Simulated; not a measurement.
# C2O2SH3, r2SCAN: a self-consistent calculation at fixed positions

Program: an electronic-structure code (development build), plane waves with its own PAW datasets. The system is an isolated atom, molecule or cluster in a periodic box.

## Input

Lengths are in Å, energies in eV and positions fractional. Keys for the starting density, mixing and convergence are left out.

```yaml
crystal:
  lattice:
    - [10.651048, 0.0, 0.0]
    - [0.0, 10.144795, 0.0]
    - [0.0, 0.0, 9.792986]
  atoms:
    - { symbol: C, position: [0.391557313, 0.57391671, 0.533119395], spin: 1.0 }
    - { symbol: O, position: [0.501762612, 0.623782254, 0.610747527], spin: 0.0 }
    - { symbol: C, position: [0.438437605, 0.438756292, 0.481002182], spin: 0.0 }
    - { symbol: O, position: [0.564571913, 0.456908542, 0.437872243], spin: 0.0 }
    - { symbol: S, position: [0.634420167, 0.578791711, 0.55373972], spin: 0.0 }
    - { symbol: H, position: [0.365579833, 0.634396033, 0.447497147], spin: 0.0 }
    - { symbol: H, position: [0.382269864, 0.415118312, 0.389252473], spin: 0.0 }
    - { symbol: H, position: [0.433027562, 0.365603967, 0.551156503], spin: 0.0 }
kpoints:
  mp_grid: { grid: [1, 1, 1], shift: [0.0, 0.0, 0.0] }
magnetization:
  spin_polarized: true
scf:
  occupations: { method: fermi_dirac, width: 0.0215 }
hamiltonian:
  pseudopotentials: { kind: paw }
  xc: r2scan
basis:
  ecutwfc: 500
```

## Result

- Free energy: -2587.9543 eV per cell, -323.4943 eV per atom (its zero depends on the PAW datasets)
- Energy extrapolated to zero smearing: -2587.9543 eV per cell
- Valence electrons: 29
- k-points at the start of the run: 1
- Spin: collinear
- Total spin moment of the cell: about 1.0 μB

Electrons near each atom are the smooth valence density's integral over a sphere (radii in Å: C 1.06, O 0.95, S 1.32, H 0.66). The spheres may overlap, only waves up to 11 Å⁻¹ are summed, and the values aren't ionic charges. The spin moments are the program's own, from other spheres that don't overlap.

| Atom | Electrons | Spin moment, μB |
|---|---|---|
| C 1 | 4.22 | 0.17 |
| O 2 | 5.92 | 0.04 |
| C 3 | 4.85 | 0.00 |
| O 4 | 5.79 | 0.03 |
| S 5 | 5.99 | 0.02 |
| H 6 | 0.89 | 0.01 |
| H 7 | 0.86 | 0.00 |
| H 8 | 1.00 | 0.00 |

Long-wave Fourier components of the smooth valence density, as its integral over the cell times exp(-iG·r), in electrons:

| h k l | d, Å | Re | Im |
|---|---|---|---|
| 1 0 0 | 10.651 | -23.7 | 1.13 |
| 0 1 0 | 10.145 | -23.7 | 4.96 |
| 0 0 1 | 9.793 | -25.0 | 3.09 |
| 1 1 0 | 7.346 | 18.5 | -4.88 |
| 1 -1 0 | 7.346 | 20.1 | 2.56 |
| 1 0 1 | 7.209 | 19.8 | -3.37 |
| 1 0 -1 | 7.209 | 20.8 | 1.81 |
| 0 1 1 | 7.046 | 16.2 | -5.56 |
| 0 1 -1 | 7.046 | 24.8 | -2.00 |
| 1 1 1 | 5.876 | -11.9 | 4.37 |
| 1 1 -1 | 5.876 | -20.2 | 2.67 |
| 1 -1 1 | 5.876 | -20.7 | 0.08 |
| 1 -1 -1 | 5.876 | -13.8 | -3.76 |
| 2 0 0 | 5.325 | 12.2 | -0.85 |

This state isn't known to be the ground state.
